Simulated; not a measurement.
# CrF6Cs2Na, PBE: a self-consistent calculation at fixed positions

Program: an electronic-structure code (development build), plane waves with its own PAW datasets. The cell is a known structure type with other elements put in, at an estimated volume. It was generated, and needn't be a real material.

## Input

Lengths are in Å, energies in eV and positions fractional. Keys for the starting density, mixing and convergence are left out.

```yaml
crystal:
  lattice:
    - [0.0, 4.241125, 4.241125]
    - [4.241125, 0.0, 4.241125]
    - [4.241125, 4.241125, 0.0]
  atoms:
    - { symbol: Cr, position: [0.0, 0.0, 0.0] }
    - { symbol: F, position: [0.7707, 0.2293, 0.2293] }
    - { symbol: F, position: [0.2293, 0.7707, 0.2293] }
    - { symbol: F, position: [0.2293, 0.7707, 0.7707] }
    - { symbol: F, position: [0.7707, 0.2293, 0.7707] }
    - { symbol: F, position: [0.2293, 0.2293, 0.7707] }
    - { symbol: F, position: [0.7707, 0.7707, 0.2293] }
    - { symbol: Cs, position: [0.25, 0.25, 0.25] }
    - { symbol: Cs, position: [0.75, 0.75, 0.75] }
    - { symbol: Na, position: [0.5, 0.5, 0.5] }
kpoints:
  mp_grid: { grid: [4, 4, 4], shift: [0.0, 0.0, 0.0] }
magnetization:
  spin_polarized: false
scf:
  occupations: { method: cold, width: 0.0655 }
  lower_state_search: "off"
hamiltonian:
  pseudopotentials: { kind: paw }
  xc: pbe
basis:
  ecutwfc: 420
```

## Result

- Free energy: -21064.7760 eV per cell, -2106.4776 eV per atom (its zero depends on the PAW datasets)
- Energy extrapolated to zero smearing: -21064.7607 eV per cell
- Valence electrons: 83
- k-points at the start of the run: 8
- Spin: not polarised

Electrons near each atom are the smooth valence density's integral over a sphere (radii in Å: Cr 1.40, F 0.96, Cs 1.40, Na 1.40). The spheres may overlap, only waves up to 11 Å⁻¹ are summed, and the values aren't ionic charges.

| Atom | Electrons |
|---|---|
| Cr 1 | 14.09 |
| F 2 | 6.72 |
| F 3 | 6.72 |
| F 4 | 6.72 |
| F 5 | 6.72 |
| F 6 | 6.72 |
| F 7 | 6.72 |
| Cs 8 | 6.74 |
| Cs 9 | 6.74 |
| Na 10 | 8.41 |

Long-wave Fourier components of the smooth valence density, as the integral over the cell of the density times exp(-iG·r), in electrons:

| h k l | d, Å | Re | Im |
|---|---|---|---|
| 0 1 0 | 4.897 | 8.85 | 0.00 |
| 1 0 0 | 4.897 | 8.85 | 0.00 |
| 1 1 1 | 4.897 | 8.85 | 0.00 |
| 0 0 1 | 4.897 | 8.85 | 0.00 |
| 0 1 1 | 4.241 | 21.3 | 0.00 |
| 1 0 1 | 4.241 | 21.3 | 0.00 |
| 1 1 0 | 4.241 | 21.3 | 0.00 |
| 1 -1 0 | 2.999 | 11.6 | 0.00 |
| 0 1 -1 | 2.999 | 11.6 | 0.00 |
| 1 0 -1 | 2.999 | 11.6 | 0.00 |
| 1 1 2 | 2.999 | 11.6 | 0.00 |
| 1 2 1 | 2.999 | 11.6 | 0.00 |
| 2 1 1 | 2.999 | 11.6 | 0.00 |
| 0 1 2 | 2.558 | 0.86 | 0.00 |

This state isn't known to be the ground state. Spin polarisation was switched off, and a magnetic state may lie much lower.
